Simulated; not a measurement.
# Mn2O6Bi2, r2SCAN +U: a self-consistent calculation at fixed positions

Program: an electronic-structure code (development build), plane waves with its own PAW datasets. The cell is a known structure type with other elements put in, at an estimated volume. It was generated, and needn't be a real material.

## Input

Lengths are in Å, energies in eV and positions fractional. Keys for the starting density, mixing and convergence are left out.

```yaml
crystal:
  lattice:
    - [4.02878923, 0.0, 0.0]
    - [0.0, 4.02878923, 0.0]
    - [0.0, 0.0, 8.05757846]
  symmetry: { detect: false, time_reversal: true }
  atoms:
    - { symbol: Mn, position: [0.0, 0.0, 0.0], spin: 4.0 }
    - { symbol: Mn, position: [0.0, 0.0, 0.5], spin: 4.0 }
    - { symbol: O, position: [0.5, 0.0, 0.0] }
    - { symbol: O, position: [0.5, 0.0, 0.5] }
    - { symbol: O, position: [0.0, 0.5, 0.0] }
    - { symbol: O, position: [0.0, 0.5, 0.5] }
    - { symbol: O, position: [0.0, 0.0, 0.25] }
    - { symbol: O, position: [0.0, 0.0, 0.75] }
    - { symbol: Bi, position: [0.5, 0.5, 0.25] }
    - { symbol: Bi, position: [0.5, 0.5, 0.75] }
kpoints:
  mp_grid: { grid: [5, 5, 3], shift: [0.5, 0.5, 0.5] }
magnetization:
  spin_polarized: true
scf:
  occupations: { method: gaussian, width: 0.0164 }
hamiltonian:
  pseudopotentials: { kind: paw }
  xc: r2scan
  hubbard:
    projectors: all-electron-ortho-atomic
    sites: [{ species: Mn, l: d, u_eff: 2.95 }]
basis:
  ecutwfc: 500
```

## Result

- Free energy: -36037.8849 eV per cell, -3603.7885 eV per atom (its zero depends on the PAW datasets)
- Energy extrapolated to zero smearing: -36037.8846 eV per cell
- Valence electrons: 96
- k-points at the start of the run: 38
- Spin: collinear
- Total spin moment of the cell: about 8.0 μB

Electrons near each atom are the smooth valence density's integral over a sphere (radii in Å: Mn 1.40, O 0.95, Bi 1.40). The spheres may overlap, only waves up to 11 Å⁻¹ are summed, and the values aren't ionic charges. The spin moments are the program's own, from other spheres that don't overlap.

| Atom | Electrons | Spin moment, μB |
|---|---|---|
| Mn 1 | 14.83 | 3.63 |
| Mn 2 | 14.83 | 3.63 |
| O 3 | 5.64 | -0.06 |
| O 4 | 5.64 | -0.06 |
| O 5 | 5.64 | -0.06 |
| O 6 | 5.64 | -0.06 |
| O 7 | 5.64 | -0.07 |
| O 8 | 5.64 | -0.07 |
| Bi 9 | 12.26 | 0.03 |
| Bi 10 | 12.26 | 0.03 |

Long-wave Fourier components of the smooth valence density, as the integral over the cell of the density times exp(-iG·r), in electrons:

| h k l | d, Å | Re | Im |
|---|---|---|---|
| 0 0 2 | 4.029 | 14.2 | 0.00 |
| 0 1 0 | 4.029 | 14.1 | 0.00 |
| 1 0 0 | 4.029 | 14.2 | 0.00 |
| 0 1 2 | 2.849 | 25.8 | 0.00 |
| 0 1 -2 | 2.849 | 25.8 | 0.00 |
| 1 0 2 | 2.849 | 25.8 | 0.00 |
| 1 0 -2 | 2.849 | 25.8 | 0.00 |
| 1 1 0 | 2.849 | 25.8 | 0.00 |
| 1 -1 0 | 2.849 | 25.8 | 0.00 |
| 1 1 2 | 2.326 | -16.0 | 0.00 |
| 1 1 -2 | 2.326 | -16.0 | 0.00 |
| 1 -1 2 | 2.326 | -16.0 | 0.00 |
| 1 -1 -2 | 2.326 | -16.0 | 0.00 |
| 0 0 4 | 2.014 | 42.4 | 0.00 |

This state isn't known to be the ground state.
